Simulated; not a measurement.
# Te4Cd2Ge, r2SCAN: a self-consistent calculation at fixed positions

Program: an electronic-structure code (development build), plane waves with its own PAW datasets. The cell is a known structure type with other elements put in, at an estimated volume. It was generated, and needn't be a real material.

## Input

Lengths are in Å, energies in eV and positions fractional. Keys for the starting density, mixing and convergence are left out.

```yaml
crystal:
  lattice:
    - [4.19062, 0.0, 0.0]
    - [-2.09531, 3.629184, 0.0]
    - [-2.09531, 1.209728, 12.793796]
  atoms:
    - { symbol: Te, position: [0.289, 0.711, 0.867] }
    - { symbol: Te, position: [0.711, 0.289, 0.133] }
    - { symbol: Cd, position: [0.425, 0.575, 0.275] }
    - { symbol: Cd, position: [0.575, 0.425, 0.725] }
    - { symbol: Ge, position: [0.0, 0.0, 0.0] }
    - { symbol: Te, position: [0.136, 0.864, 0.408] }
    - { symbol: Te, position: [0.864, 0.136, 0.592] }
kpoints:
  mp_grid: { grid: [5, 5, 2], shift: [0.0, 0.0, 0.0] }
magnetization:
  spin_polarized: false
scf:
  occupations: { method: cold, width: 0.0316 }
  lower_state_search: "off"
hamiltonian:
  pseudopotentials: { kind: paw }
  xc: r2scan
basis:
  ecutwfc: 500
```

## Result

- Free energy: -48819.5074 eV per cell, -6974.2153 eV per atom (its zero depends on the PAW datasets)
- Energy extrapolated to zero smearing: -48819.5071 eV per cell
- Valence electrons: 118
- k-points at the start of the run: 18
- Spin: not polarised

Electrons near each atom are the smooth valence density's integral over a sphere (radii in Å: Te 1.40, Cd 1.40, Ge 1.40). The spheres may overlap, only waves up to 11 Å⁻¹ are summed, and the values aren't ionic charges.

| Atom | Electrons |
|---|---|
| Te 1 | 14.11 |
| Te 2 | 14.11 |
| Cd 3 | 18.69 |
| Cd 4 | 18.69 |
| Ge 5 | 12.61 |
| Te 6 | 14.01 |
| Te 7 | 14.01 |

Long-wave Fourier components of the smooth valence density, as its integral over the cell times exp(-iG·r), in electrons:

| h k l | d, Å | Re | Im |
|---|---|---|---|
| 0 0 1 | 12.794 | 2.36 | 0.00 |
| 0 0 2 | 6.397 | -13.3 | 0.00 |
| 0 0 3 | 4.265 | 10.5 | 0.00 |
| 0 1 0 | 3.613 | -7.19 | 0.00 |
| 1 0 0 | 3.613 | -7.19 | 0.00 |
| 1 -1 -1 | 3.613 | -7.19 | 0.00 |
| 0 1 1 | 3.566 | 6.03 | 0.00 |
| 1 0 -1 | 3.566 | 6.03 | 0.00 |
| 1 -1 0 | 3.566 | 6.02 | 0.00 |
| 0 1 -1 | 3.394 | -7.02 | 0.00 |
| 1 0 1 | 3.394 | -7.02 | 0.00 |
| 1 -1 -2 | 3.394 | -7.03 | 0.00 |
| 0 1 2 | 3.281 | 2.52 | 0.00 |
| 1 0 -2 | 3.281 | 2.52 | 0.00 |

This state isn't known to be the ground state.
